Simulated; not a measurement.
# Mo2Y6, a composed functional: a self-consistent calculation at fixed positions

Program: an electronic-structure code (development build), plane waves with its own PAW datasets. The cell is a known structure type with other elements put in, at an estimated volume. It was generated, and needn't be a real material.

## Input

Lengths are in Å, energies in eV and positions fractional. Keys for the starting density, mixing and convergence are left out.

```yaml
crystal:
  lattice:
    - [3.3219, 5.753694, 0.0]
    - [-3.3219, 5.753694, 0.0]
    - [0.0, 0.0, 5.297018]
  atoms:
    - { symbol: Mo, position: [0.3333, 0.3334, 0.25] }
    - { symbol: Mo, position: [0.6666, 0.6667, 0.75] }
    - { symbol: "Y", position: [0.833, 0.833, 0.25] }
    - { symbol: "Y", position: [0.167, 0.666, 0.75] }
    - { symbol: "Y", position: [0.334, 0.833, 0.25] }
    - { symbol: "Y", position: [0.167, 0.167, 0.75] }
    - { symbol: "Y", position: [0.833, 0.334, 0.25] }
    - { symbol: "Y", position: [0.666, 0.167, 0.75] }
kpoints:
  mp_grid: { grid: [3, 3, 4], shift: [0.0, 0.0, 0.5] }
magnetization:
  spin_polarized: false
scf:
  occupations: { method: fermi_dirac }
  lower_state_search: "off"
hamiltonian:
  pseudopotentials: { kind: paw }
  xc: { exchange: r2scan, correlation: pbe }
basis:
  ecutwfc: 500
```

## Result

- Free energy: -33085.9825 eV per cell, -4135.7478 eV per atom (its zero depends on the PAW datasets)
- Energy extrapolated to zero smearing: -33085.9071 eV per cell
- Valence electrons: 94
- k-points at the start of the run: 8
- Spin: not polarised

Electrons near each atom are the smooth valence density's integral over a sphere (radii in Å: Mo 1.40, Y 1.40). The spheres may overlap, only waves up to 11 Å⁻¹ are summed, and the values aren't ionic charges.

| Atom | Electrons |
|---|---|
| Mo 1 | 12.39 |
| Mo 2 | 12.39 |
| Y 3 | 8.96 |
| Y 4 | 8.96 |
| Y 5 | 8.96 |
| Y 6 | 8.96 |
| Y 7 | 8.96 |
| Y 8 | 8.96 |

Long-wave Fourier components of the smooth valence density, as its integral over the cell times exp(-iG·r), in electrons:

| h k l | d, Å | Re | Im |
|---|---|---|---|
| 0 1 0 | 5.754 | -3.22 | 0.00 |
| 1 0 0 | 5.754 | -3.22 | 0.00 |
| 1 1 0 | 5.754 | -3.21 | 0.00 |
| 0 1 1 | 3.897 | -5.07 | 0.01 |
| 0 1 -1 | 3.897 | 5.07 | -0.01 |
| 1 0 1 | 3.897 | -5.07 | -0.01 |
| 1 0 -1 | 3.897 | 5.07 | 0.01 |
| 1 1 1 | 3.897 | 5.07 | 0.00 |
| 1 1 -1 | 3.897 | -5.07 | 0.00 |
| 1 -1 0 | 3.322 | 5.32 | 0.01 |
| 1 2 0 | 3.322 | 5.32 | -0.01 |
| 2 1 0 | 3.322 | 5.32 | 0.01 |
| 0 2 0 | 2.877 | -22.1 | 0.00 |
| 2 0 0 | 2.877 | -22.1 | 0.00 |

This state isn't known to be the ground state.
